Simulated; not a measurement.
# N2Nd, a composed functional: a self-consistent calculation at fixed positions

Program: an electronic-structure code (development build), plane waves with its own PAW datasets. The cell is disordered. It was generated, and needn't be a real material.

## Input

Lengths are in Å, energies in eV and positions fractional. Keys for the starting density, mixing and convergence are left out.

```yaml
crystal:
  lattice:
    - [4.441299, -0.156717, -0.473821]
    - [0.11734, 3.045792, 0.182126]
    - [-0.133517, 0.092473, 4.079018]
  atoms:
    - { symbol: "N", position: [0.173673, 0.029701, 0.064515] }
    - { symbol: "N", position: [0.078322, 0.594825, 0.386484] }
    - { symbol: Nd, position: [0.666144, 0.496339, 0.815094] }
kpoints:
  mp_grid: { grid: [4, 6, 5], shift: [0.5, 0.5, 0.0] }
magnetization:
  spin_polarized: false
scf:
  occupations: { method: fermi_dirac }
  lower_state_search: "off"
hamiltonian:
  pseudopotentials: { kind: paw }
  xc: { exchange: { pbe: 0.6, rpw86: 0.4 }, correlation: lyp }
basis:
  ecutwfc: 420
```

## Result

- Free energy: -8116.8403 eV per cell, -2705.6134 eV per atom (its zero depends on the PAW datasets)
- Energy extrapolated to zero smearing: -8116.5867 eV per cell
- Valence electrons: 24
- k-points at the start of the run: 60
- Spin: not polarised

Electrons near each atom are the smooth valence density's integral over a sphere (radii in Å: N 1.02, Nd 1.40). The spheres may overlap, only waves up to 11 Å⁻¹ are summed, and the values aren't ionic charges.

| Atom | Electrons |
|---|---|
| N 1 | 4.40 |
| N 2 | 4.39 |
| Nd 3 | 11.50 |

Long-wave Fourier components of the smooth valence density, as its integral over the cell times exp(-iG·r), in electrons:

| h k l | d, Å | Re | Im |
|---|---|---|---|
| 1 0 0 | 4.426 | 0.96 | 2.41 |
| 0 0 1 | 4.029 | 4.16 | 3.92 |
| 1 0 -1 | 3.211 | 5.61 | 6.79 |
| 0 1 0 | 3.043 | -6.12 | 1.09 |
| 1 0 1 | 2.792 | -8.75 | -4.42 |
| 0 1 1 | 2.529 | 3.23 | -5.99 |
| 1 1 0 | 2.517 | 2.07 | -4.58 |
| 1 -1 0 | 2.498 | 1.43 | -6.82 |
| 0 1 -1 | 2.339 | 1.48 | 2.02 |
| 1 -1 -1 | 2.276 | 1.50 | -5.93 |
| 2 0 0 | 2.213 | -2.09 | -7.10 |
| 1 1 -1 | 2.147 | -1.19 | -7.20 |
| 1 1 1 | 2.123 | 5.36 | -2.34 |
| 2 0 -1 | 2.065 | -3.76 | 0.41 |

This state isn't known to be the ground state.
